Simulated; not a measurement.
# Au16Ga16, r2SCAN: a self-consistent calculation at fixed positions

Program: an electronic-structure code (development build), plane waves with its own PAW datasets. The cell is strained, with displaced atoms. It was generated, and needn't be a real material.

## Input

Lengths are in Å, energies in eV and positions fractional. Keys for the starting density, mixing and convergence are left out.

```yaml
crystal:
  lattice:
    - [13.145597, -0.136023, 0.103215]
    - [-0.03903, 6.31869, 3.444318]
    - [0.055198, -0.054934, 6.98927]
  atoms:
    - { symbol: Au, position: [0.089825, 0.017236, 0.094972] }
    - { symbol: Au, position: [0.084145, 0.014591, 0.621411] }
    - { symbol: Au, position: [0.610561, 0.996528, 0.124682] }
    - { symbol: Au, position: [0.604346, 0.045225, 0.640636] }
    - { symbol: Au, position: [0.407324, 0.965869, 0.390706] }
    - { symbol: Au, position: [0.402495, 0.984073, 0.877583] }
    - { symbol: Au, position: [0.911394, 0.983437, 0.350213] }
    - { symbol: Au, position: [0.912719, 0.97344, 0.906445] }
    - { symbol: Au, position: [0.349068, 0.458817, 0.137959] }
    - { symbol: Au, position: [0.349824, 0.461554, 0.608786] }
    - { symbol: Au, position: [0.837746, 0.48735, 0.154961] }
    - { symbol: Au, position: [0.852722, 0.471262, 0.612018] }
    - { symbol: Au, position: [0.158475, 0.513794, 0.380181] }
    - { symbol: Au, position: [0.139996, 0.501505, 0.832182] }
    - { symbol: Au, position: [0.658493, 0.501272, 0.383357] }
    - { symbol: Au, position: [0.653401, 0.478119, 0.893619] }
    - { symbol: Ga, position: [0.289353, 0.17471, 0.047647] }
    - { symbol: Ga, position: [0.300481, 0.199016, 0.516446] }
    - { symbol: Ga, position: [0.805806, 0.178764, 0.041481] }
    - { symbol: Ga, position: [0.774716, 0.196389, 0.538023] }
    - { symbol: Ga, position: [0.184401, 0.780986, 0.47564] }
    - { symbol: Ga, position: [0.206653, 0.781178, 0.007957] }
    - { symbol: Ga, position: [0.695171, 0.797563, 0.480933] }
    - { symbol: Ga, position: [0.693914, 0.838095, 0.942803] }
    - { symbol: Ga, position: [0.050335, 0.304134, 0.229828] }
    - { symbol: Ga, position: [0.051419, 0.344007, 0.701525] }
    - { symbol: Ga, position: [0.53093, 0.297526, 0.20952] }
    - { symbol: Ga, position: [0.547955, 0.307512, 0.706689] }
    - { symbol: Ga, position: [0.456832, 0.667306, 0.328464] }
    - { symbol: Ga, position: [0.444067, 0.694087, 0.760142] }
    - { symbol: Ga, position: [0.969471, 0.702905, 0.280348] }
    - { symbol: Ga, position: [0.96594, 0.719326, 0.767077] }
kpoints:
  mp_grid: { grid: [2, 3, 3], shift: [0.0, 0.5, 0.5] }
magnetization:
  spin_polarized: false
scf:
  occupations: { method: cold, width: 0.0976 }
  lower_state_search: "off"
hamiltonian:
  pseudopotentials: { kind: paw }
  xc: r2scan
basis:
  ecutwfc: 500
```

## Result

- Free energy: -271260.0070 eV per cell, -8476.8752 eV per atom (its zero depends on the PAW datasets)
- Energy extrapolated to zero smearing: -271260.0061 eV per cell
- Valence electrons: 512
- k-points at the start of the run: 10
- Spin: not polarised

Electrons near each atom are the smooth valence density's integral over a sphere (radii in Å: Au 1.40, Ga 1.40). The spheres may overlap, only waves up to 11 Å⁻¹ are summed, and the values aren't ionic charges.

| Atom | Electrons |
|---|---|
| Au 1 | 18.04 |
| Au 2 | 17.96 |
| Au 3 | 17.99 |
| Au 4 | 18.16 |
| Au 5 | 18.03 |
| Au 6 | 17.87 |
| Au 7 | 17.99 |
| Au 8 | 17.98 |
| Au 9 | 17.99 |
| Au 10 | 18.10 |
| Au 11 | 17.83 |
| Au 12 | 17.90 |
| Au 13 | 18.17 |
| Au 14 | 18.21 |
| Au 15 | 18.01 |
| Au 16 | 17.91 |
| Ga 17 | 11.99 |
| Ga 18 | 12.22 |
| Ga 19 | 12.11 |
| Ga 20 | 12.23 |
| Ga 21 | 12.24 |
| Ga 22 | 12.00 |
| Ga 23 | 11.97 |
| Ga 24 | 12.30 |
| Ga 25 | 11.99 |
| Ga 26 | 12.70 |
| Ga 27 | 12.05 |
| Ga 28 | 12.34 |
| Ga 29 | 12.25 |
| Ga 30 | 12.05 |
| Ga 31 | 12.28 |
| Ga 32 | 12.08 |

Long-wave Fourier components of the smooth valence density, as its integral over the cell times exp(-iG·r), in electrons:

| h k l | d, Å | Re | Im |
|---|---|---|---|
| 1 0 0 | 13.142 | 3.38 | -0.32 |
| 2 0 0 | 6.571 | 8.70 | -9.47 |
| 0 1 0 | 6.345 | -1.44 | -9.26 |
| 0 0 1 | 6.162 | -11.6 | -3.97 |
| 0 1 1 | 6.081 | 25.8 | -0.17 |
| 1 -1 0 | 5.760 | -1.67 | -1.55 |
| 1 1 0 | 5.668 | 6.28 | 17.1 |
| 1 0 1 | 5.630 | 5.28 | 2.80 |
| 1 0 -1 | 5.529 | 4.50 | 7.92 |
| 1 1 1 | 5.527 | -0.79 | -4.86 |
| 1 -1 -1 | 5.512 | 10.5 | 10.2 |
| 2 -1 0 | 4.612 | 34.8 | -7.61 |
| 2 0 1 | 4.549 | 10.5 | 6.85 |
| 2 1 0 | 4.518 | 36.1 | 11.2 |

This state isn't known to be the ground state.
